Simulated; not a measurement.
# CoSiCu2Se4, PBE: a self-consistent calculation at fixed positions

Program: an electronic-structure code (development build), plane waves with its own PAW datasets. The cell is a known structure type with other elements put in, then strained and with its atoms displaced. It was generated, and needn't be a real material.

## Input

Lengths are in Å, energies in eV and positions fractional. Keys for the starting density, mixing and convergence are left out.

```yaml
crystal:
  lattice:
    - [0.044616, 5.265488, -0.117733]
    - [5.273702, 0.044616, 0.102854]
    - [2.558384, 2.770406, -5.336526]
  atoms:
    - { symbol: Co, position: [0.027149, 0.066008, 0.983656] }
    - { symbol: Si, position: [0.472858, 0.577772, 0.998022] }
    - { symbol: Cu, position: [0.772496, 0.285871, 0.451134] }
    - { symbol: Cu, position: [0.244485, 0.748668, 0.49542] }
    - { symbol: Se, position: [0.389834, 0.4389, 0.726485] }
    - { symbol: Se, position: [0.629584, 0.184062, 0.194046] }
    - { symbol: Se, position: [0.83236, 0.843483, 0.78756] }
    - { symbol: Se, position: [0.172396, 0.612786, 0.273516] }
kpoints:
  mp_grid: { grid: [4, 4, 4], shift: [0.0, 0.0, 0.0] }
magnetization:
  spin_polarized: false
scf:
  occupations: { method: fermi_dirac }
  lower_state_search: "off"
hamiltonian:
  pseudopotentials: { kind: paw }
  xc: pbe
basis:
  ecutwfc: 420
```

## Result

- Free energy: -40884.9047 eV per cell, -5110.6131 eV per atom (its zero depends on the PAW datasets)
- Energy extrapolated to zero smearing: -40884.7952 eV per cell
- Valence electrons: 123
- k-points at the start of the run: 36
- Spin: not polarised

Electrons near each atom are the smooth valence density's integral over a sphere (radii in Å: Co 1.39, Si 1.40, Cu 1.40, Se 1.40). The spheres may overlap, only waves up to 11 Å⁻¹ are summed, and the values aren't ionic charges.

| Atom | Electrons |
|---|---|
| Co 1 | 16.71 |
| Si 2 | 5.05 |
| Cu 3 | 18.68 |
| Cu 4 | 19.32 |
| Se 5 | 15.42 |
| Se 6 | 15.34 |
| Se 7 | 15.48 |
| Se 8 | 15.99 |

Long-wave Fourier components of the smooth valence density, as its integral over the cell times exp(-iG·r), in electrons:

| h k l | d, Å | Re | Im |
|---|---|---|---|
| 0 0 1 | 5.322 | -11.9 | -3.65 |
| 1 0 1 | 4.802 | 7.76 | 6.61 |
| 0 1 0 | 4.798 | -2.25 | -1.89 |
| 0 1 1 | 4.651 | 9.46 | -5.78 |
| 1 0 0 | 4.635 | 8.69 | -1.98 |
| 1 1 1 | 3.758 | -17.6 | -10.9 |
| 1 -1 0 | 3.690 | -15.9 | 7.64 |
| 1 -1 1 | 3.119 | 36.8 | 50.9 |
| 1 1 2 | 3.075 | 37.4 | -42.1 |
| 1 1 0 | 3.064 | 47.0 | 28.4 |
| 1 0 2 | 3.004 | 11.8 | 11.4 |
| 0 1 -1 | 2.998 | 29.8 | -9.49 |
| 1 -1 -1 | 2.953 | 44.2 | -43.0 |
| 0 1 2 | 2.892 | 11.0 | -3.96 |

This state isn't known to be the ground state.
